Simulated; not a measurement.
# B2Ag, PBE: a self-consistent calculation at fixed positions

Program: an electronic-structure code (development build), plane waves with its own PAW datasets. The cell matches entry 1509214 of the Crystallography Open Database, at 1.013 times its volume per atom.

## Input

Lengths are in Å, energies in eV and positions fractional. Keys for the starting density, mixing and convergence are left out.

```yaml
crystal:
  lattice:
    - [3.013028, 0.0, 0.0]
    - [-1.506514, 2.609363, 0.0]
    - [0.0, 0.0, 3.25407]
  atoms:
    - { symbol: B, position: [0.3333, 0.6667, 0.5] }
    - { symbol: B, position: [0.6666, 0.3333, 0.5] }
    - { symbol: Ag, position: [0.0, 0.0, 0.0] }
kpoints:
  mp_grid: { grid: [7, 7, 6], shift: [0.0, 0.0, 0.0] }
magnetization:
  spin_polarized: false
scf:
  occupations: { method: fermi_dirac }
  lower_state_search: "off"
hamiltonian:
  pseudopotentials: { kind: paw }
  xc: pbe
basis:
  ecutwfc: 420
```

## Result

- Free energy: -7899.6208 eV per cell, -2633.2069 eV per atom (its zero depends on the PAW datasets)
- Energy extrapolated to zero smearing: -7899.5993 eV per cell
- Valence electrons: 25
- k-points at the start of the run: 64
- Spin: not polarised

Electrons near each atom are the smooth valence density's integral over a sphere (radii in Å: B 1.15, Ag 1.40). The spheres may overlap, only waves up to 11 Å⁻¹ are summed, and the values aren't ionic charges.

| Atom | Electrons |
|---|---|
| B 1 | 3.44 |
| B 2 | 3.44 |
| Ag 3 | 18.60 |

Long-wave Fourier components of the smooth valence density, as its integral over the cell times exp(-iG·r), in electrons:

| h k l | d, Å | Re | Im |
|---|---|---|---|
| 0 0 1 | 3.254 | 10.0 | 0.00 |
| 0 1 0 | 2.609 | 10.1 | 0.00 |
| 1 0 0 | 2.609 | 10.1 | 0.00 |
| 1 -1 0 | 2.609 | 10.1 | 0.00 |
| 0 1 1 | 2.036 | 9.15 | 0.00 |
| 0 1 -1 | 2.036 | 9.15 | 0.00 |
| 1 0 1 | 2.036 | 9.15 | 0.00 |
| 1 0 -1 | 2.036 | 9.15 | 0.00 |
| 1 -1 1 | 2.036 | 9.15 | 0.00 |
| 1 -1 -1 | 2.036 | 9.15 | 0.00 |
| 0 0 2 | 1.627 | 6.57 | 0.00 |
| 1 1 0 | 1.506 | 5.06 | 0.00 |
| 1 -2 0 | 1.506 | 5.06 | 0.00 |
| 2 -1 0 | 1.506 | 5.06 | 0.00 |

This state isn't known to be the ground state.
